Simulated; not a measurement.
# Sr6Cr2N6, PBEsol: a self-consistent calculation at fixed positions

Program: an electronic-structure code (development build), plane waves with its own PAW datasets. The cell is a known structure type with other elements put in, at an estimated volume. It was generated, and needn't be a real material.

## Input

Lengths are in Å, energies in eV and positions fractional. Keys for the starting density, mixing and convergence are left out.

```yaml
crystal:
  lattice:
    - [7.47954736, 0.0, 0.0]
    - [-3.73977418, 6.47748165, 0.0]
    - [0.0, 0.0, 5.33548992]
  atoms:
    - { symbol: Sr, position: [0.35678, 0.28378, 0.25] }
    - { symbol: Sr, position: [0.073, 0.35678, 0.75] }
    - { symbol: Sr, position: [0.71622, 0.073, 0.25] }
    - { symbol: Sr, position: [0.64322, 0.71622, 0.75] }
    - { symbol: Sr, position: [0.927, 0.64322, 0.25] }
    - { symbol: Sr, position: [0.28378, 0.927, 0.75] }
    - { symbol: Cr, position: [0.3333, 0.6667, 0.25] }
    - { symbol: Cr, position: [0.6666, 0.3333, 0.75] }
    - { symbol: "N", position: [0.0922, 0.3988, 0.25] }
    - { symbol: "N", position: [0.6934, 0.0922, 0.75] }
    - { symbol: "N", position: [0.6012, 0.6934, 0.25] }
    - { symbol: "N", position: [0.9078, 0.6012, 0.75] }
    - { symbol: "N", position: [0.3066, 0.9078, 0.25] }
    - { symbol: "N", position: [0.3988, 0.3066, 0.75] }
kpoints:
  mp_grid: { grid: [3, 3, 4], shift: [0.0, 0.0, 0.0] }
magnetization:
  spin_polarized: false
scf:
  occupations: { method: fermi_dirac }
  lower_state_search: "off"
hamiltonian:
  pseudopotentials: { kind: paw }
  xc: pbesol
basis:
  ecutwfc: 420
```

## Result

- Free energy: -29932.4695 eV per cell, -2138.0335 eV per atom (its zero depends on the PAW datasets)
- Energy extrapolated to zero smearing: -29932.3021 eV per cell
- Valence electrons: 118
- k-points at the start of the run: 15
- Spin: not polarised

Electrons near each atom are the smooth valence density's integral over a sphere (radii in Å: Sr 1.40, Cr 1.40, N 1.02). The spheres may overlap, only waves up to 11 Å⁻¹ are summed, and the values aren't ionic charges.

| Atom | Electrons |
|---|---|
| Sr 1 | 8.18 |
| Sr 2 | 8.18 |
| Sr 3 | 8.18 |
| Sr 4 | 8.18 |
| Sr 5 | 8.18 |
| Sr 6 | 8.18 |
| Cr 7 | 14.09 |
| Cr 8 | 14.09 |
| N 9 | 4.74 |
| N 10 | 4.74 |
| N 11 | 4.74 |
| N 12 | 4.74 |
| N 13 | 4.74 |
| N 14 | 4.74 |

Long-wave Fourier components of the smooth valence density, as its integral over the cell times exp(-iG·r), in electrons:

| h k l | d, Å | Re | Im |
|---|---|---|---|
| 0 1 0 | 6.478 | -14.7 | 0.00 |
| 1 -1 0 | 6.478 | -14.7 | 0.00 |
| 1 0 0 | 6.478 | -14.7 | 0.00 |
| 0 1 1 | 4.118 | 18.6 | 0.00 |
| 0 1 -1 | 4.118 | -18.6 | 0.00 |
| 1 -1 1 | 4.118 | 18.6 | 0.01 |
| 1 -1 -1 | 4.118 | -18.6 | -0.01 |
| 1 0 1 | 4.118 | -18.6 | -0.01 |
| 1 0 -1 | 4.118 | 18.6 | 0.01 |
| 1 -2 0 | 3.740 | -2.63 | 0.01 |
| 1 1 0 | 3.740 | -2.63 | 0.01 |
| 2 -1 0 | 3.740 | -2.63 | 0.01 |
| 0 2 0 | 3.239 | -15.7 | 0.00 |
| 2 -2 0 | 3.239 | -15.7 | -0.01 |

This state isn't known to be the ground state.
